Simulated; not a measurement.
# Li3Hg, a composed functional: a self-consistent calculation at fixed positions

Program: an electronic-structure code (development build), plane waves with its own PAW datasets. The cell is strained, with displaced atoms. It was generated, and needn't be a real material.

## Input

Lengths are in Å, energies in eV and positions fractional. Keys for the starting density, mixing and convergence are left out.

```yaml
crystal:
  lattice:
    - [0.026871, 3.230083, 3.235208]
    - [3.313844, -0.029396, 3.291475]
    - [3.298693, 3.271199, -0.014245]
  atoms:
    - { symbol: Li, position: [0.246878, 0.240807, 0.263667] }
    - { symbol: Li, position: [0.743293, 0.742459, 0.753435] }
    - { symbol: Hg, position: [0.998466, 0.013832, 0.981126] }
    - { symbol: Li, position: [0.521957, 0.473829, 0.497782] }
kpoints:
  mp_grid: { grid: [5, 5, 5], shift: [0.0, 0.5, 0.5] }
magnetization:
  spin_polarized: false
scf:
  occupations: { method: fermi_dirac }
  lower_state_search: "off"
hamiltonian:
  pseudopotentials: { kind: paw }
  xc: { exchange: { rpbe: 0.27, rpw86: 0.73 }, correlation: lyp }
basis:
  ecutwfc: 420
```

## Result

- Free energy: -14480.9559 eV per cell, -3620.2390 eV per atom (its zero depends on the PAW datasets)
- Energy extrapolated to zero smearing: -14480.9325 eV per cell
- Valence electrons: 29
- k-points at the start of the run: 63
- Spin: not polarised

Electrons near each atom are the smooth valence density's integral over a sphere (radii in Å: Li 1.40, Hg 1.40). The spheres may overlap, only waves up to 11 Å⁻¹ are summed, and the values aren't ionic charges.

| Atom | Electrons |
|---|---|
| Li 1 | 2.69 |
| Li 2 | 2.69 |
| Hg 3 | 18.62 |
| Li 4 | 2.56 |

Long-wave Fourier components of the smooth valence density, as its integral over the cell times exp(-iG·r), in electrons:

| h k l | d, Å | Re | Im |
|---|---|---|---|
| 0 1 0 | 3.822 | 12.7 | -1.64 |
| 0 0 1 | 3.798 | 12.4 | 1.73 |
| 1 1 1 | 3.776 | 12.8 | 0.53 |
| 1 0 0 | 3.735 | 12.5 | 0.43 |
| 0 1 1 | 3.293 | 11.4 | 0.78 |
| 1 1 0 | 3.270 | 11.4 | -1.31 |
| 1 0 1 | 3.265 | 11.3 | 1.56 |
| 0 1 -1 | 2.336 | 14.2 | -1.38 |
| 1 2 1 | 2.335 | 14.3 | 0.15 |
| 1 1 2 | 2.323 | 14.2 | 1.53 |
| 1 -1 0 | 2.314 | 14.1 | 0.37 |
| 1 0 -1 | 2.305 | 14.1 | -1.00 |
| 2 1 1 | 2.286 | 14.1 | 0.51 |
| 0 2 1 | 1.992 | 6.27 | -0.92 |

This state isn't known to be the ground state.
